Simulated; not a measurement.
# Ru3LuB2, HSE06: a self-consistent calculation at fixed positions

Program: an electronic-structure code (development build), plane waves with its own PAW datasets. The cell is strained, with displaced atoms. It was generated, and needn't be a real material.

## Input

Lengths are in Å, energies in eV and positions fractional. Keys for the starting density, mixing and convergence are left out.

```yaml
crystal:
  lattice:
    - [2.734812, 4.847568, 0.043159]
    - [-2.751553, 4.857233, -0.021435]
    - [0.035818, 0.006955, 3.158371]
  atoms:
    - { symbol: Ru, position: [0.445137, 0.528884, 0.478446] }
    - { symbol: Ru, position: [0.485661, 0.059729, 0.490692] }
    - { symbol: Ru, position: [0.97927, 0.542396, 0.520013] }
    - { symbol: Lu, position: [0.020633, 0.98943, 0.977258] }
    - { symbol: B, position: [0.345985, 0.280517, 0.037348] }
    - { symbol: B, position: [0.697815, 0.644564, 0.968725] }
kpoints:
  mp_grid: { grid: [2, 2, 3], shift: [0, 0, 0] }
magnetization:
  spin_polarized: false
scf:
  occupations: { method: fermi_dirac }
hamiltonian:
  pseudopotentials: { kind: paw }
  xc: hse06
basis:
  ecutwfc: 420
```

## Result

The hybrid ran on the mesh above. Its free energy and density were then corrected to a 4×4×6 mesh, by adding the change that a PBE run showed between the two meshes.

- Free energy: -32686.3813 eV per cell, -5447.7302 eV per atom (its zero depends on the PAW datasets)
- Valence electrons: 79
- k-points at the start of the run: 8
- Spin: not polarised

Electrons near each atom are the smooth valence density's integral over a sphere (radii in Å: Ru 1.40, Lu 1.40, B 1.15). The spheres may overlap, only waves up to 11 Å⁻¹ are summed, and the values aren't ionic charges.

| Atom | Electrons |
|---|---|
| Ru 1 | 15.32 |
| Ru 2 | 15.79 |
| Ru 3 | 15.53 |
| Lu 4 | 22.83 |
| B 5 | 3.53 |
| B 6 | 2.90 |

Long-wave Fourier components of the smooth valence density, as its integral over the cell times exp(-iG·r), in electrons:

| h k l | d, Å | Re | Im |
|---|---|---|---|
| 1 1 0 | 4.852 | 5.72 | 5.99 |
| 0 1 0 | 4.783 | 6.00 | 1.96 |
| 1 0 0 | 4.768 | 6.63 | -6.36 |
| 0 0 1 | 3.158 | -9.79 | 1.77 |
| 1 2 0 | 2.791 | 10.6 | 3.17 |
| 2 1 0 | 2.782 | 10.3 | -9.40 |
| 1 -1 0 | 2.743 | 9.52 | -7.26 |
| 1 0 1 | 2.660 | 21.9 | 5.66 |
| 0 1 -1 | 2.657 | 24.3 | -1.59 |
| 1 1 1 | 2.652 | 23.3 | -5.44 |
| 1 1 -1 | 2.641 | 21.8 | -6.61 |
| 0 1 1 | 2.614 | 22.2 | 1.98 |
| 1 0 -1 | 2.606 | 23.1 | -4.35 |
| 2 2 0 | 2.426 | 35.4 | -5.65 |

This state isn't known to be the ground state.
